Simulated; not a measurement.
# O4S4In4, PBE: a self-consistent calculation at fixed positions

Program: an electronic-structure code (development build), plane waves with its own PAW datasets. The cell is a known structure type with other elements put in, then strained and with its atoms displaced. It was generated, and needn't be a real material.

## Input

Lengths are in Å, energies in eV and positions fractional. Keys for the starting density, mixing and convergence are left out.

```yaml
crystal:
  lattice:
    - [-4.682254, 0.013098, 3.922303]
    - [4.557502, 0.077543, 3.774211]
    - [-0.023096, 5.628856, 3.91384]
  atoms:
    - { symbol: O, position: [0.721116, 0.959739, 0.538408] }
    - { symbol: O, position: [0.025924, 0.243447, 0.971355] }
    - { symbol: O, position: [0.235704, 0.044589, 0.453874] }
    - { symbol: O, position: [0.984587, 0.707829, 0.043927] }
    - { symbol: S, position: [0.479292, 0.500197, 0.98588] }
    - { symbol: S, position: [0.015421, 0.494779, 0.502616] }
    - { symbol: S, position: [0.512895, 0.48302, 0.500838] }
    - { symbol: S, position: [0.53817, 0.005605, 0.999473] }
    - { symbol: In, position: [0.667944, 0.346549, 0.270943] }
    - { symbol: In, position: [0.093587, 0.959001, 0.237199] }
    - { symbol: In, position: [0.360182, 0.703135, 0.720529] }
    - { symbol: In, position: [0.938802, 0.014116, 0.768385] }
kpoints:
  mp_grid: { grid: [4, 4, 3], shift: [0.5, 0.5, 0.5] }
magnetization:
  spin_polarized: false
scf:
  occupations: { method: fermi_dirac }
  lower_state_search: "off"
hamiltonian:
  pseudopotentials: { kind: paw }
  xc: pbe
basis:
  ecutwfc: 420
```

## Result

- Free energy: -28261.3235 eV per cell, -2355.1103 eV per atom (its zero depends on the PAW datasets)
- Energy extrapolated to zero smearing: -28261.1839 eV per cell
- Valence electrons: 100
- k-points at the start of the run: 24
- Spin: not polarised

Electrons near each atom are the smooth valence density's integral over a sphere (radii in Å: O 0.95, S 1.32, In 1.40). The spheres may overlap, only waves up to 11 Å⁻¹ are summed, and the values aren't ionic charges.

| Atom | Electrons |
|---|---|
| O 1 | 5.58 |
| O 2 | 5.48 |
| O 3 | 5.58 |
| O 4 | 5.57 |
| S 5 | 5.32 |
| S 6 | 5.11 |
| S 7 | 5.60 |
| S 8 | 5.22 |
| In 9 | 11.73 |
| In 10 | 11.46 |
| In 11 | 11.67 |
| In 12 | 11.50 |

Long-wave Fourier components of the smooth valence density, as its integral over the cell times exp(-iG·r), in electrons:

| h k l | d, Å | Re | Im |
|---|---|---|---|
| 0 0 1 | 5.582 | -1.21 | -0.39 |
| 1 0 1 | 5.310 | 10.6 | -1.33 |
| 1 0 0 | 5.270 | 7.98 | -0.81 |
| 0 1 1 | 5.218 | -11.9 | 2.59 |
| 0 1 0 | 5.103 | 11.7 | 2.00 |
| 1 -1 0 | 4.618 | 8.21 | -2.02 |
| 1 1 1 | 3.846 | -3.60 | 1.59 |
| 1 -1 -1 | 3.584 | 30.4 | -0.46 |
| 1 -1 1 | 3.533 | -28.5 | 1.82 |
| 1 1 2 | 3.203 | -26.9 | 6.15 |
| 1 0 2 | 3.176 | -2.89 | 1.19 |
| 0 1 2 | 3.174 | 2.72 | -2.24 |
| 1 0 -1 | 3.151 | 3.52 | 1.56 |
| 1 1 0 | 3.132 | 24.8 | -3.14 |

This state isn't known to be the ground state.
